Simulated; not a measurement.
# Sb2Ni6, r2SCAN: a self-consistent calculation at fixed positions

Program: an electronic-structure code (development build), plane waves with its own PAW datasets. The cell is strained, with displaced atoms. It was generated, and needn't be a real material.

## Input

Lengths are in Å, energies in eV and positions fractional. Keys for the starting density, mixing and convergence are left out.

```yaml
crystal:
  lattice:
    - [5.416886, 0.023261, -0.072114]
    - [0.0187, 4.432193, 0.053456]
    - [-0.061007, 0.056252, 4.428749]
  atoms:
    - { symbol: Sb, position: [0.98073, 0.963318, 0.315773] }
    - { symbol: Sb, position: [0.489868, 0.523689, 0.677691] }
    - { symbol: Ni, position: [0.254574, 0.004703, 0.85705], spin: 2.0 }
    - { symbol: Ni, position: [0.768436, 0.980829, 0.865144], spin: 2.0 }
    - { symbol: Ni, position: [0.751312, 0.520087, 0.197165], spin: 2.0 }
    - { symbol: Ni, position: [0.236442, 0.512365, 0.131341], spin: 2.0 }
    - { symbol: Ni, position: [0.000862, 0.486902, 0.624648], spin: 2.0 }
    - { symbol: Ni, position: [0.547875, 0.961263, 0.385554], spin: 2.0 }
kpoints:
  mp_grid: { grid: [4, 4, 4], shift: [0.5, 0.5, 0.0] }
magnetization:
  spin_polarized: true
scf:
  occupations: { method: fermi_dirac, width: 0.0265 }
hamiltonian:
  pseudopotentials: { kind: paw }
  xc: r2scan
basis:
  ecutwfc: 500
```

## Result

- Free energy: -48068.8965 eV per cell, -6008.6121 eV per atom (its zero depends on the PAW datasets)
- Energy extrapolated to zero smearing: -48068.8886 eV per cell
- Valence electrons: 138
- k-points at the start of the run: 32
- Spin: collinear
- Total spin moment of the cell: about 0.5 μB

Electrons near each atom are the smooth valence density's integral over a sphere (radii in Å: Sb 1.40, Ni 1.38). The spheres may overlap, only waves up to 11 Å⁻¹ are summed, and the values aren't ionic charges. The spin moments are the program's own, from other spheres that don't overlap.

| Atom | Electrons | Spin moment, μB |
|---|---|---|
| Sb 1 | 13.59 | 0.00 |
| Sb 2 | 13.41 | 0.00 |
| Ni 3 | 17.74 | 0.13 |
| Ni 4 | 17.97 | 0.12 |
| Ni 5 | 18.00 | 0.10 |
| Ni 6 | 17.82 | 0.09 |
| Ni 7 | 17.86 | 0.05 |
| Ni 8 | 17.99 | 0.02 |

Long-wave Fourier components of the smooth valence density, as the integral over the cell of the density times exp(-iG·r), in electrons:

| h k l | d, Å | Re | Im |
|---|---|---|---|
| 1 0 0 | 5.415 | 3.64 | 5.45 |
| 0 1 0 | 4.431 | -0.53 | 11.5 |
| 0 0 1 | 4.426 | 3.48 | -1.81 |
| 1 0 -1 | 3.474 | -5.97 | -9.47 |
| 1 1 0 | 3.445 | -12.9 | 2.45 |
| 1 -1 0 | 3.414 | -4.73 | 9.32 |
| 1 0 1 | 3.382 | 10.4 | -6.34 |
| 0 1 1 | 3.171 | 9.33 | 8.50 |
| 0 1 -1 | 3.093 | -1.27 | -10.5 |
| 1 -1 -1 | 2.752 | 12.8 | -1.83 |
| 1 1 1 | 2.721 | 13.4 | 5.30 |
| 1 1 -1 | 2.716 | 9.07 | 3.70 |
| 2 0 0 | 2.708 | -11.7 | -2.79 |
| 1 -1 1 | 2.657 | 11.1 | -1.20 |

This state isn't known to be the ground state.
